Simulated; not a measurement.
# O7As2Mg2, r2SCAN: a self-consistent calculation at fixed positions

Program: an electronic-structure code (development build), plane waves with its own PAW datasets. The cell is a slab in vacuum. It was generated, and needn't be a real material.

## Input

Lengths are in Å, energies in eV and positions fractional. Keys for the starting density, mixing and convergence are left out.

```yaml
crystal:
  lattice:
    - [7.938993, 0.0, 0.0]
    - [-0.443393, 5.560906, 0.0]
    - [0.0, 0.0, 13.04055]
  atoms:
    - { symbol: O, position: [0.577802, 0.157717, 0.092477] }
    - { symbol: O, position: [0.059144, 0.663691, 0.067947] }
    - { symbol: O, position: [0.889237, 0.059496, 0.149782] }
    - { symbol: O, position: [0.411043, 0.549038, 0.176586] }
    - { symbol: As, position: [0.413164, 0.321767, 0.093094] }
    - { symbol: As, position: [0.061286, 0.916647, 0.15959] }
    - { symbol: O, position: [0.799403, 0.601098, 0.218301] }
    - { symbol: O, position: [0.667299, 0.62817, 0.037407] }
    - { symbol: O, position: [0.240651, 0.102675, 0.122816] }
    - { symbol: Mg, position: [0.63438, 0.833003, 0.172693] }
    - { symbol: Mg, position: [0.834321, 0.359178, 0.06923] }
kpoints:
  mp_grid: { grid: [3, 3, 1], shift: [0.5, 0.0, 0.0] }
magnetization:
  spin_polarized: false
scf:
  occupations: { method: fermi_dirac }
  lower_state_search: "off"
hamiltonian:
  pseudopotentials: { kind: paw }
  xc: r2scan
basis:
  ecutwfc: 500
```

## Result

- Free energy: -17554.1326 eV per cell, -1595.8302 eV per atom (its zero depends on the PAW datasets)
- Energy extrapolated to zero smearing: -17553.9905 eV per cell
- Valence electrons: 92
- k-points at the start of the run: 5
- Spin: not polarised

Electrons near each atom are the smooth valence density's integral over a sphere (radii in Å: O 0.95, As 1.40, Mg 1.40). The spheres may overlap, only waves up to 11 Å⁻¹ are summed, and the values aren't ionic charges.

| Atom | Electrons |
|---|---|
| O 1 | 5.82 |
| O 2 | 5.55 |
| O 3 | 5.85 |
| O 4 | 5.72 |
| As 5 | 15.72 |
| As 6 | 15.40 |
| O 7 | 5.40 |
| O 8 | 5.43 |
| O 9 | 5.79 |
| Mg 10 | 9.08 |
| Mg 11 | 8.92 |

Long-wave Fourier components of the smooth valence density, as the integral over the cell of the density times exp(-iG·r), in electrons:

| h k l | d, Å | Re | Im |
|---|---|---|---|
| 0 0 1 | 13.041 | 60.9 | -60.1 |
| 1 0 0 | 7.914 | -1.40 | 8.53 |
| 1 0 1 | 6.766 | 1.74 | 3.73 |
| 1 0 -1 | 6.766 | -7.33 | 5.48 |
| 0 0 2 | 6.520 | 1.12 | -68.7 |
| 0 1 0 | 5.561 | 0.11 | -0.16 |
| 0 1 1 | 5.115 | 1.42 | -10.9 |
| 0 1 -1 | 5.115 | -6.27 | -0.99 |
| 1 0 2 | 5.032 | -3.15 | 1.46 |
| 1 0 -2 | 5.032 | -5.63 | -1.01 |
| 1 -1 0 | 4.730 | 19.8 | -17.5 |
| 1 -1 1 | 4.447 | 0.69 | -30.4 |
| 1 -1 -1 | 4.447 | 18.1 | 2.95 |
| 1 1 0 | 4.389 | 5.68 | 5.30 |

This state isn't known to be the ground state.
